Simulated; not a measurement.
# Sr4V4O12, PBE: a self-consistent calculation at fixed positions

Program: an electronic-structure code (development build), plane waves with its own PAW datasets. The cell is a slab in vacuum. It was generated, and needn't be a real material.

## Input

Lengths are in Å, energies in eV and positions fractional. Keys for the starting density, mixing and convergence are left out.

```yaml
crystal:
  lattice:
    - [3.941646, 0.0, 0.0]
    - [0.134856, -3.783565, 0.0]
    - [0.0, 0.0, 24.391904]
  atoms:
    - { symbol: Sr, position: [0.483523, 0.507915, 0.041048] }
    - { symbol: Sr, position: [0.447903, 0.426594, 0.197271] }
    - { symbol: Sr, position: [0.390735, 0.389645, 0.355609] }
    - { symbol: Sr, position: [0.361006, 0.30958, 0.511673] }
    - { symbol: V, position: [0.946057, 0.944991, 0.118665] }
    - { symbol: V, position: [0.923565, 0.909918, 0.275972] }
    - { symbol: V, position: [0.883514, 0.848928, 0.431755] }
    - { symbol: V, position: [0.819903, 0.790461, 0.587739] }
    - { symbol: O, position: [0.98453, 0.996572, 0.036311] }
    - { symbol: O, position: [0.955334, 0.930601, 0.195812] }
    - { symbol: O, position: [0.895825, 0.852202, 0.352982] }
    - { symbol: O, position: [0.867304, 0.791288, 0.511292] }
    - { symbol: O, position: [0.965443, 0.444203, 0.115279] }
    - { symbol: O, position: [0.910378, 0.403339, 0.270149] }
    - { symbol: O, position: [0.86577, 0.342258, 0.431776] }
    - { symbol: O, position: [0.829829, 0.279561, 0.58952] }
    - { symbol: O, position: [0.470236, 0.961743, 0.119167] }
    - { symbol: O, position: [0.399867, 0.885615, 0.278619] }
    - { symbol: O, position: [0.359713, 0.83269, 0.433581] }
    - { symbol: O, position: [0.321613, 0.780134, 0.590578] }
kpoints:
  mp_grid: { grid: [5, 5, 1], shift: [0.5, 0.5, 0.0] }
magnetization:
  spin_polarized: false
scf:
  occupations: { method: fermi_dirac }
  lower_state_search: "off"
hamiltonian:
  pseudopotentials: { kind: paw }
  xc: pbe
basis:
  ecutwfc: 420
```

## Result

- Free energy: -32658.1360 eV per cell, -1632.9068 eV per atom (its zero depends on the PAW datasets)
- Energy extrapolated to zero smearing: -32658.0332 eV per cell
- Valence electrons: 164
- k-points at the start of the run: 13
- Spin: not polarised

Electrons near each atom are the smooth valence density's integral over a sphere (radii in Å: Sr 1.40, V 1.40, O 0.95). The spheres may overlap, only waves up to 11 Å⁻¹ are summed, and the values aren't ionic charges.

| Atom | Electrons |
|---|---|
| Sr 1 | 8.04 |
| Sr 2 | 8.10 |
| Sr 3 | 8.11 |
| Sr 4 | 8.10 |
| V 5 | 13.45 |
| V 6 | 13.49 |
| V 7 | 13.48 |
| V 8 | 13.13 |
| O 9 | 5.59 |
| O 10 | 5.73 |
| O 11 | 5.74 |
| O 12 | 5.72 |
| O 13 | 5.74 |
| O 14 | 5.75 |
| O 15 | 5.75 |
| O 16 | 5.69 |
| O 17 | 5.72 |
| O 18 | 5.71 |
| O 19 | 5.72 |
| O 20 | 5.63 |

Long-wave Fourier components of the smooth valence density, as its integral over the cell times exp(-iG·r), in electrons:

| h k l | d, Å | Re | Im |
|---|---|---|---|
| 0 0 1 | 24.392 | -34.2 | -68.6 |
| 0 0 2 | 12.196 | 18.5 | -24.5 |
| 0 0 3 | 8.131 | -10.2 | -1.50 |
| 0 0 4 | 6.098 | -9.15 | -21.5 |
| 0 0 5 | 4.878 | 5.03 | -8.23 |
| 0 0 6 | 4.065 | -29.0 | 16.2 |
| 1 0 0 | 3.939 | 26.7 | 20.0 |
| 1 0 1 | 3.889 | -1.02 | -23.8 |
| 1 0 -1 | 3.889 | -8.33 | 4.09 |
| 0 1 0 | 3.784 | 20.6 | 24.6 |
| 1 0 2 | 3.748 | 4.18 | -0.32 |
| 1 0 -2 | 3.748 | -5.85 | 8.01 |
| 0 1 1 | 3.739 | 5.12 | -25.7 |
| 0 1 -1 | 3.739 | -6.32 | -0.68 |

This state isn't known to be the ground state.
